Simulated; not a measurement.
# Ca4P4Ge4, a composed functional: a self-consistent calculation at fixed positions

Program: an electronic-structure code (development build), plane waves with its own PAW datasets. The cell is a known structure type with other elements put in, then strained and with its atoms displaced. It was generated, and needn't be a real material.

## Input

Lengths are in Å, energies in eV and positions fractional. Keys for the starting density, mixing and convergence are left out.

```yaml
crystal:
  lattice:
    - [4.266398, -0.001552, 0.036027]
    - [-2.134543, 3.689377, 0.065948]
    - [0.147647, 0.397325, 17.139446]
  atoms:
    - { symbol: Ca, position: [0.977912, 0.990792, 0.262823] }
    - { symbol: Ca, position: [0.03826, 0.024023, 0.748927] }
    - { symbol: P, position: [0.343365, 0.678357, 0.141893] }
    - { symbol: P, position: [0.711956, 0.257244, 0.665911] }
    - { symbol: P, position: [0.389511, 0.657384, 0.370356] }
    - { symbol: P, position: [0.621211, 0.230756, 0.85823] }
    - { symbol: Ge, position: [0.339068, 0.654069, 0.611395] }
    - { symbol: Ge, position: [0.67144, 0.370583, 0.111346] }
    - { symbol: Ge, position: [0.287924, 0.633189, 0.88186] }
    - { symbol: Ge, position: [0.662379, 0.391656, 0.38636] }
    - { symbol: Ca, position: [0.046685, 0.00935, 0.993869] }
    - { symbol: Ca, position: [0.05106, 0.001508, 0.520021] }
kpoints:
  mp_grid: { grid: [5, 5, 1], shift: [0.5, 0.5, 0.0] }
magnetization:
  spin_polarized: false
scf:
  occupations: { method: gaussian, width: 0.0952 }
  lower_state_search: "off"
hamiltonian:
  pseudopotentials: { kind: paw }
  xc:
    exchange: { pbe: { weight: 1.0, kappa: 1.224, mu: 0.2576 } }
    correlation: lda
basis:
  ecutwfc: 420
```

## Result

- Free energy: -27947.2697 eV per cell, -2328.9391 eV per atom (its zero depends on the PAW datasets)
- Energy extrapolated to zero smearing: -27947.2526 eV per cell
- Valence electrons: 116
- k-points at the start of the run: 13
- Spin: not polarised

Electrons near each atom are the smooth valence density's integral over a sphere (radii in Å: Ca 1.40, P 1.39, Ge 1.40). The spheres may overlap, only waves up to 11 Å⁻¹ are summed, and the values aren't ionic charges.

| Atom | Electrons |
|---|---|
| Ca 1 | 8.42 |
| Ca 2 | 8.59 |
| P 3 | 4.54 |
| P 4 | 4.61 |
| P 5 | 4.87 |
| P 6 | 4.67 |
| Ge 7 | 13.02 |
| Ge 8 | 12.97 |
| Ge 9 | 13.12 |
| Ge 10 | 13.32 |
| Ca 11 | 8.43 |
| Ca 12 | 8.45 |

Long-wave Fourier components of the smooth valence density, as its integral over the cell times exp(-iG·r), in electrons:

| h k l | d, Å | Re | Im |
|---|---|---|---|
| 0 0 1 | 17.124 | -0.71 | 2.59 |
| 0 0 2 | 8.562 | 3.01 | 0.57 |
| 0 0 3 | 5.708 | 1.73 | 0.67 |
| 0 0 4 | 4.281 | -26.9 | -4.59 |
| 1 -1 0 | 3.694 | 4.16 | -3.16 |
| 1 0 0 | 3.690 | 0.02 | -5.08 |
| 0 1 0 | 3.686 | -5.62 | 0.46 |
| 0 1 1 | 3.638 | -11.4 | 2.18 |
| 1 0 1 | 3.636 | 23.3 | 2.36 |
| 1 -1 -1 | 3.617 | 15.2 | 3.77 |
| 1 -1 1 | 3.605 | -22.6 | -6.48 |
| 1 0 -1 | 3.580 | -19.2 | -3.80 |
| 0 1 -1 | 3.570 | 11.4 | -6.95 |
| 0 1 2 | 3.443 | -3.84 | -0.99 |

This state isn't known to be the ground state.
